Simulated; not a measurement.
# Sr2F2Zn2P2, r2SCAN: a self-consistent calculation at fixed positions

Program: an electronic-structure code (development build), plane waves with its own PAW datasets. The cell is strained, with displaced atoms. It was generated, and needn't be a real material.

## Input

Lengths are in Å, energies in eV and positions fractional. Keys for the starting density, mixing and convergence are left out.

```yaml
crystal:
  lattice:
    - [4.09003, -0.039092, -0.070998]
    - [-0.039092, 4.121149, -0.062437]
    - [-0.158697, -0.139561, 9.034364]
  atoms:
    - { symbol: Sr, position: [0.284469, 0.278438, 0.334203] }
    - { symbol: Sr, position: [0.767938, 0.719449, 0.646437] }
    - { symbol: F, position: [0.239076, 0.708526, 0.522754] }
    - { symbol: F, position: [0.790877, 0.250472, 0.494658] }
    - { symbol: Zn, position: [0.225113, 0.728064, 0.984056] }
    - { symbol: Zn, position: [0.746745, 0.304028, 0.964245] }
    - { symbol: P, position: [0.799979, 0.725403, 0.176578] }
    - { symbol: P, position: [0.187185, 0.298801, 0.825101] }
kpoints:
  mp_grid: { grid: [5, 5, 2], shift: [0.0, 0.0, 0.5] }
magnetization:
  spin_polarized: false
scf:
  occupations: { method: methfessel_paxton, width: 0.0789 }
  lower_state_search: "off"
hamiltonian:
  pseudopotentials: { kind: paw }
  xc: r2scan
basis:
  ecutwfc: 500
```

## Result

- Free energy: -16909.0995 eV per cell, -2113.6374 eV per atom (its zero depends on the PAW datasets)
- Energy extrapolated to zero smearing: -16909.0995 eV per cell
- Valence electrons: 68
- k-points at the start of the run: 25
- Spin: not polarised

Electrons near each atom are the smooth valence density's integral over a sphere (radii in Å: Sr 1.40, F 0.96, Zn 1.40, P 1.39). The spheres may overlap, only waves up to 11 Å⁻¹ are summed, and the values aren't ionic charges.

| Atom | Electrons |
|---|---|
| Sr 1 | 8.01 |
| Sr 2 | 8.12 |
| F 3 | 6.77 |
| F 4 | 6.76 |
| Zn 5 | 11.34 |
| Zn 6 | 11.37 |
| P 7 | 4.44 |
| P 8 | 4.72 |

Long-wave Fourier components of the smooth valence density, as its integral over the cell times exp(-iG·r), in electrons:

| h k l | d, Å | Re | Im |
|---|---|---|---|
| 0 0 1 | 9.027 | 3.03 | 3.76 |
| 0 0 2 | 4.513 | 22.3 | 4.27 |
| 0 1 0 | 4.119 | -9.95 | 0.35 |
| 1 0 0 | 4.088 | 4.87 | 0.14 |
| 0 1 -1 | 3.792 | 2.64 | 1.76 |
| 1 0 -1 | 3.774 | 5.38 | -2.50 |
| 0 1 1 | 3.704 | -6.85 | -1.07 |
| 1 0 1 | 3.675 | -4.56 | 1.31 |
| 0 1 -2 | 3.091 | -19.4 | 2.82 |
| 1 0 -2 | 3.084 | -5.10 | 1.52 |
| 0 0 3 | 3.009 | 9.40 | 11.3 |
| 0 1 2 | 2.997 | 11.0 | 0.44 |
| 1 0 2 | 2.978 | 9.61 | -0.65 |
| 1 -1 0 | 2.931 | -15.2 | -1.80 |

This state isn't known to be the ground state.
